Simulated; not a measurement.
# Lu2Sr2Cu2Se6, PBEsol: a self-consistent calculation at fixed positions

Program: an electronic-structure code (development build), plane waves with its own PAW datasets. The cell is a known structure type with other elements put in, then strained and with its atoms displaced. It was generated, and needn't be a real material.

## Input

Lengths are in Å, energies in eV and positions fractional. Keys for the starting density, mixing and convergence are left out.

```yaml
crystal:
  lattice:
    - [4.009526, -0.002816, 0.004692]
    - [2.009425, -6.62843, 0.006647]
    - [-0.012021, 0.006656, -10.282383]
  atoms:
    - { symbol: Lu, position: [0.978461, 0.014473, 0.993025] }
    - { symbol: Lu, position: [0.003273, 0.991722, 0.50455] }
    - { symbol: Sr, position: [0.753323, 0.496276, 0.748413] }
    - { symbol: Sr, position: [0.245453, 0.489046, 0.235179] }
    - { symbol: Cu, position: [0.489466, 0.053401, 0.748412] }
    - { symbol: Cu, position: [0.531273, 0.949203, 0.238258] }
    - { symbol: Se, position: [0.348134, 0.28983, 0.939145] }
    - { symbol: Se, position: [0.629674, 0.728804, 0.445879] }
    - { symbol: Se, position: [0.632568, 0.755946, 0.069669] }
    - { symbol: Se, position: [0.351678, 0.271555, 0.558976] }
    - { symbol: Se, position: [0.063263, 0.8439, 0.752603] }
    - { symbol: Se, position: [0.920219, 0.148278, 0.247503] }
kpoints:
  mp_grid: { grid: [5, 3, 2], shift: [0.0, 0.5, 0.5] }
magnetization:
  spin_polarized: false
scf:
  occupations: { method: fermi_dirac }
  lower_state_search: "off"
hamiltonian:
  pseudopotentials: { kind: paw }
  xc: pbesol
basis:
  ecutwfc: 420
```

## Result

- Free energy: -81948.0471 eV per cell, -6829.0039 eV per atom (its zero depends on the PAW datasets)
- Energy extrapolated to zero smearing: -81948.0466 eV per cell
- Valence electrons: 204
- k-points at the start of the run: 15
- Spin: not polarised

Electrons near each atom are the smooth valence density's integral over a sphere (radii in Å: Lu 1.40, Sr 1.40, Cu 1.40, Se 1.40). The spheres may overlap, only waves up to 11 Å⁻¹ are summed, and the values aren't ionic charges.

| Atom | Electrons |
|---|---|
| Lu 1 | 22.98 |
| Lu 2 | 22.93 |
| Sr 3 | 8.05 |
| Sr 4 | 8.03 |
| Cu 5 | 18.70 |
| Cu 6 | 18.92 |
| Se 7 | 15.15 |
| Se 8 | 15.15 |
| Se 9 | 15.35 |
| Se 10 | 15.15 |
| Se 11 | 15.28 |
| Se 12 | 15.27 |

Long-wave Fourier components of the smooth valence density, as its integral over the cell times exp(-iG·r), in electrons:

| h k l | d, Å | Re | Im |
|---|---|---|---|
| 0 0 1 | 10.282 | 1.76 | 1.47 |
| 0 1 0 | 6.627 | 72.6 | -1.04 |
| 0 1 -1 | 5.574 | -7.26 | -2.04 |
| 0 1 1 | 5.567 | 10.1 | -3.45 |
| 0 0 2 | 5.141 | 6.57 | -5.40 |
| 0 1 -2 | 4.065 | -0.23 | 2.75 |
| 0 1 2 | 4.060 | 3.68 | -3.66 |
| 1 1 0 | 3.839 | -5.85 | 5.91 |
| 1 0 0 | 3.836 | -1.99 | 3.60 |
| 1 1 -1 | 3.600 | 18.8 | 1.35 |
| 1 0 -1 | 3.596 | -17.5 | -0.24 |
| 1 1 1 | 3.594 | -21.0 | 4.99 |
| 1 0 1 | 3.592 | 17.4 | 4.87 |
| 0 0 3 | 3.428 | -9.05 | 3.31 |

This state isn't known to be the ground state.
